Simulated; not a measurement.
# Lu2Pb4, PBE: a self-consistent calculation at fixed positions

Program: an electronic-structure code (development build), plane waves with its own PAW datasets. The cell is disordered. It was generated, and needn't be a real material.

## Input

Lengths are in Å, energies in eV and positions fractional. Keys for the starting density, mixing and convergence are left out.

```yaml
crystal:
  lattice:
    - [6.340493, 0.664966, 0.772373]
    - [1.386521, 5.15539, -0.581282]
    - [-1.265538, -0.579898, 6.076481]
  atoms:
    - { symbol: Lu, position: [0.741985, 0.36029, 0.054635] }
    - { symbol: Lu, position: [0.273613, 0.64361, 0.413402] }
    - { symbol: Pb, position: [0.369236, 0.192906, 0.703435] }
    - { symbol: Pb, position: [0.737602, 0.952208, 0.369616] }
    - { symbol: Pb, position: [0.970351, 0.704355, 0.836151] }
    - { symbol: Pb, position: [0.29842, 0.040962, 0.110572] }
kpoints:
  mp_grid: { grid: [3, 4, 3], shift: [0.5, 0.5, 0.5] }
magnetization:
  spin_polarized: false
scf:
  occupations: { method: fermi_dirac }
  lower_state_search: "off"
hamiltonian:
  pseudopotentials: { kind: paw }
  xc: pbe
basis:
  ecutwfc: 420
```

## Result

- Free energy: -77090.1096 eV per cell, -12848.3516 eV per atom (its zero depends on the PAW datasets)
- Energy extrapolated to zero smearing: -77090.0408 eV per cell
- Valence electrons: 106
- k-points at the start of the run: 18
- Spin: not polarised

Electrons near each atom are the smooth valence density's integral over a sphere (radii in Å: Lu 1.40, Pb 1.40). The spheres may overlap, only waves up to 11 Å⁻¹ are summed, and the values aren't ionic charges.

| Atom | Electrons |
|---|---|
| Lu 1 | 22.70 |
| Lu 2 | 22.72 |
| Pb 3 | 12.14 |
| Pb 4 | 12.07 |
| Pb 5 | 12.04 |
| Pb 6 | 12.09 |

Long-wave Fourier components of the smooth valence density, as its integral over the cell times exp(-iG·r), in electrons:

| h k l | d, Å | Re | Im |
|---|---|---|---|
| 0 0 1 | 6.040 | 5.55 | -13.8 |
| 1 0 0 | 6.036 | -5.28 | -5.70 |
| 0 1 0 | 4.912 | -5.09 | 0.99 |
| 1 1 0 | 4.631 | 10.6 | 12.0 |
| 0 1 -1 | 4.330 | -7.31 | -23.1 |
| 1 0 -1 | 4.290 | 3.72 | 18.6 |
| 1 0 1 | 4.250 | 9.87 | 31.1 |
| 1 1 -1 | 4.152 | 7.64 | -8.01 |
| 0 1 1 | 3.442 | 1.17 | -23.0 |
| 1 1 1 | 3.332 | -8.05 | -44.1 |
| 1 -1 0 | 3.312 | -21.3 | -14.8 |
| 1 -1 1 | 3.108 | 11.8 | -22.9 |
| 2 1 0 | 3.061 | 6.31 | 9.86 |
| 0 0 2 | 3.020 | 12.3 | 6.86 |

This state isn't known to be the ground state.
